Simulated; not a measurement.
# ReF6K2, a composed functional: a self-consistent calculation at fixed positions

Program: an electronic-structure code (development build), plane waves with its own PAW datasets. The cell is a slab in vacuum. It was generated, and needn't be a real material.

## Input

Lengths are in Å, energies in eV and positions fractional. Keys for the starting density, mixing and convergence are left out.

```yaml
crystal:
  lattice:
    - [5.901735, 0.0, 0.0]
    - [-0.00765, -4.477293, 0.0]
    - [0.0, 0.0, 17.017597]
  atoms:
    - { symbol: Re, position: [0.213229, 0.971018, 0.146088] }
    - { symbol: F, position: [0.503159, 0.180738, 0.113657] }
    - { symbol: F, position: [0.236432, 0.208626, 0.261894] }
    - { symbol: F, position: [0.0493, 0.211736, 0.097177] }
    - { symbol: F, position: [0.478296, 0.805286, 0.176288] }
    - { symbol: F, position: [0.247386, 0.77026, 0.055569] }
    - { symbol: F, position: [0.986871, 0.769233, 0.197844] }
    - { symbol: K, position: [0.742818, 0.261557, 0.23989] }
    - { symbol: K, position: [0.736192, 0.666502, 0.051791] }
kpoints:
  mp_grid: { grid: [3, 4, 1], shift: [0.0, 0.0, 0.0] }
magnetization:
  spin_polarized: false
scf:
  occupations: { method: methfessel_paxton, width: 0.0127 }
  lower_state_search: "off"
hamiltonian:
  pseudopotentials: { kind: paw }
  xc: { exchange: pbe, correlation: lyp }
basis:
  ecutwfc: 420
```

## Result

- Free energy: -18789.6560 eV per cell, -2087.7396 eV per atom (its zero depends on the PAW datasets)
- Energy extrapolated to zero smearing: -18789.6558 eV per cell
- Valence electrons: 75
- k-points at the start of the run: 7
- Spin: not polarised

Electrons near each atom are the smooth valence density's integral over a sphere (radii in Å: Re 1.40, F 0.96, K 1.40). The spheres may overlap, only waves up to 11 Å⁻¹ are summed, and the values aren't ionic charges.

| Atom | Electrons |
|---|---|
| Re 1 | 15.49 |
| F 2 | 6.75 |
| F 3 | 6.64 |
| F 4 | 6.92 |
| F 5 | 6.83 |
| F 6 | 6.83 |
| F 7 | 6.79 |
| K 8 | 7.81 |
| K 9 | 7.80 |

Long-wave Fourier components of the smooth valence density, as the integral over the cell of the density times exp(-iG·r), in electrons:

| h k l | d, Å | Re | Im |
|---|---|---|---|
| 0 0 1 | 17.018 | 40.0 | -53.9 |
| 0 0 2 | 8.509 | -13.0 | -45.3 |
| 1 0 0 | 5.902 | 2.12 | -13.2 |
| 0 0 3 | 5.673 | -21.0 | -9.78 |
| 1 0 1 | 5.576 | -9.82 | -9.20 |
| 1 0 -1 | 5.576 | 10.5 | -5.50 |
| 1 0 2 | 4.849 | -12.2 | 2.34 |
| 1 0 -2 | 4.849 | 9.32 | 2.58 |
| 0 1 0 | 4.477 | 16.4 | 1.47 |
| 0 1 1 | 4.330 | 5.04 | -6.13 |
| 0 1 -1 | 4.330 | 11.5 | 21.6 |
| 0 0 4 | 4.254 | -4.87 | -1.11 |
| 1 0 3 | 4.090 | -5.31 | 9.41 |
| 1 0 -3 | 4.090 | 6.37 | 6.10 |

This state isn't known to be the ground state.
